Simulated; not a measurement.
# In2Sb4S7SeCl2, PBE: a self-consistent calculation at fixed positions

Program: an electronic-structure code (development build), plane waves with its own PAW datasets. The cell is a crystal's, with a point defect. It was generated, and needn't be a real material.

## Input

Lengths are in Å, energies in eV and positions fractional. Keys for the starting density, mixing and convergence are left out.

```yaml
crystal:
  lattice:
    - [-0.115484, 3.734958, -0.114818]
    - [9.792669, -2.165439, 0.173804]
    - [-4.674103, 2.308068, -10.940504]
  atoms:
    - { symbol: In, position: [0.129739, 0.877972, 0.555935] }
    - { symbol: In, position: [0.831197, 0.119431, 0.443536] }
    - { symbol: Sb, position: [0.504825, 0.670516, 0.757437] }
    - { symbol: Sb, position: [0.519692, 0.319819, 0.218058] }
    - { symbol: Sb, position: [0.852807, 0.713818, 0.105167] }
    - { symbol: Sb, position: [0.206529, 0.315426, 0.899542] }
    - { symbol: S, position: [0.188298, 0.500221, 0.142472] }
    - { symbol: S, position: [0.828519, 0.528483, 0.872616] }
    - { symbol: S, position: [0.463469, 0.835329, 0.002047] }
    - { symbol: S, position: [0.641084, 0.173618, 0.975539] }
    - { symbol: Se, position: [0.035812, 0.856729, 0.806111] }
    - { symbol: S, position: [0.956351, 0.136997, 0.218311] }
    - { symbol: Cl, position: [0.574054, 0.704974, 0.481757] }
    - { symbol: Cl, position: [0.36301, 0.337456, 0.52926] }
    - { symbol: S, position: [0.318155, 0.907684, 0.329174] }
    - { symbol: S, position: [0.743265, 0.089894, 0.652444] }
kpoints:
  mp_grid: { grid: [5, 2, 2], shift: [0.5, 0.5, 0.0] }
magnetization:
  spin_polarized: false
scf:
  occupations: { method: fermi_dirac }
  lower_state_search: "off"
hamiltonian:
  pseudopotentials: { kind: paw }
  xc: pbe
basis:
  ecutwfc: 420
```

## Result

- Free energy: -51080.6044 eV per cell, -3192.5378 eV per atom (its zero depends on the PAW datasets)
- Energy extrapolated to zero smearing: -51080.6015 eV per cell
- Valence electrons: 158
- k-points at the start of the run: 10
- Spin: not polarised

Electrons near each atom are the smooth valence density's integral over a sphere (radii in Å: In 1.40, Sb 1.40, S 1.32, Se 1.40, Cl 1.28). The spheres may overlap, only waves up to 11 Å⁻¹ are summed, and the values aren't ionic charges.

| Atom | Electrons |
|---|---|
| In 1 | 11.42 |
| In 2 | 11.31 |
| Sb 3 | 13.09 |
| Sb 4 | 12.94 |
| Sb 5 | 12.83 |
| Sb 6 | 12.87 |
| S 7 | 5.21 |
| S 8 | 5.25 |
| S 9 | 5.21 |
| S 10 | 5.26 |
| Se 11 | 15.16 |
| S 12 | 5.28 |
| Cl 13 | 6.28 |
| Cl 14 | 6.18 |
| S 15 | 5.22 |
| S 16 | 5.24 |

Long-wave Fourier components of the smooth valence density, as its integral over the cell times exp(-iG·r), in electrons:

| h k l | d, Å | Re | Im |
|---|---|---|---|
| 0 0 1 | 10.813 | 9.20 | 9.40 |
| 0 1 0 | 8.913 | 7.76 | 9.87 |
| 0 1 -1 | 8.820 | 0.32 | -1.39 |
| 0 1 1 | 5.829 | -41.0 | 4.96 |
| 0 1 -2 | 5.752 | -2.31 | -10.7 |
| 0 0 2 | 5.407 | -1.02 | 3.62 |
| 0 2 -1 | 4.860 | -6.93 | 5.93 |
| 0 2 0 | 4.456 | -33.1 | 12.0 |
| 0 2 -2 | 4.410 | 6.09 | -3.87 |
| 0 1 2 | 3.972 | 17.0 | -0.99 |
| 0 1 -3 | 3.931 | -27.1 | -2.55 |
| 1 -1 1 | 3.705 | -1.55 | 0.81 |
| 0 2 1 | 3.640 | -17.0 | 4.59 |
| 0 0 3 | 3.604 | -35.1 | -0.37 |

This state isn't known to be the ground state.
